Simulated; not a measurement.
# SnHfPd, PBE: a self-consistent calculation at fixed positions

Program: an electronic-structure code (development build), plane waves with its own PAW datasets. The cell is strained, with displaced atoms. It was generated, and needn't be a real material.

## Input

Lengths are in Å, energies in eV and positions fractional. Keys for the starting density, mixing and convergence are left out.

```yaml
crystal:
  lattice:
    - [-0.027235, 3.023794, 3.050405]
    - [3.097413, -0.231403, 3.254573]
    - [3.029839, 3.160388, -0.163828]
  atoms:
    - { symbol: Sn, position: [0.492476, 0.495039, 0.499517] }
    - { symbol: Hf, position: [0.988183, 0.001632, 0.998765] }
    - { symbol: Pd, position: [0.254309, 0.253037, 0.230889] }
kpoints:
  mp_grid: { grid: [5, 5, 5], shift: [0.0, 0.0, 0.0] }
magnetization:
  spin_polarized: false
scf:
  occupations: { method: gaussian, width: 0.1207 }
  lower_state_search: "off"
hamiltonian:
  pseudopotentials: { kind: paw }
  xc: pbe
basis:
  ecutwfc: 420
```

## Result

- Free energy: -28720.1946 eV per cell, -9573.3982 eV per atom (its zero depends on the PAW datasets)
- Energy extrapolated to zero smearing: -28720.1937 eV per cell
- Valence electrons: 58
- k-points at the start of the run: 63
- Spin: not polarised

Electrons near each atom are the smooth valence density's integral over a sphere (radii in Å: Sn 1.40, Hf 1.40, Pd 1.40). The spheres may overlap, only waves up to 11 Å⁻¹ are summed, and the values aren't ionic charges.

| Atom | Electrons |
|---|---|
| Sn 1 | 12.45 |
| Hf 2 | 23.92 |
| Pd 3 | 17.65 |

Long-wave Fourier components of the smooth valence density, as the integral over the cell of the density times exp(-iG·r), in electrons:

| h k l | d, Å | Re | Im |
|---|---|---|---|
| 0 1 0 | 3.847 | 9.80 | -14.2 |
| 0 0 1 | 3.738 | 11.6 | -13.3 |
| 1 0 0 | 3.543 | 9.39 | -12.1 |
| 1 1 1 | 3.501 | 8.78 | 13.6 |
| 1 1 0 | 3.218 | 14.4 | 2.40 |
| 1 0 1 | 3.191 | 14.4 | 0.78 |
| 0 1 1 | 3.076 | 14.1 | -0.99 |
| 0 1 -1 | 2.407 | 30.5 | -1.38 |
| 1 -1 0 | 2.248 | 28.3 | 1.17 |
| 1 2 1 | 2.235 | 28.1 | 2.00 |
| 1 0 -1 | 2.212 | 27.7 | -0.09 |
| 1 1 2 | 2.183 | 27.2 | 3.17 |
| 2 1 1 | 2.147 | 26.7 | 3.02 |
| 1 2 0 | 2.006 | 7.51 | 7.36 |

This state isn't known to be the ground state.
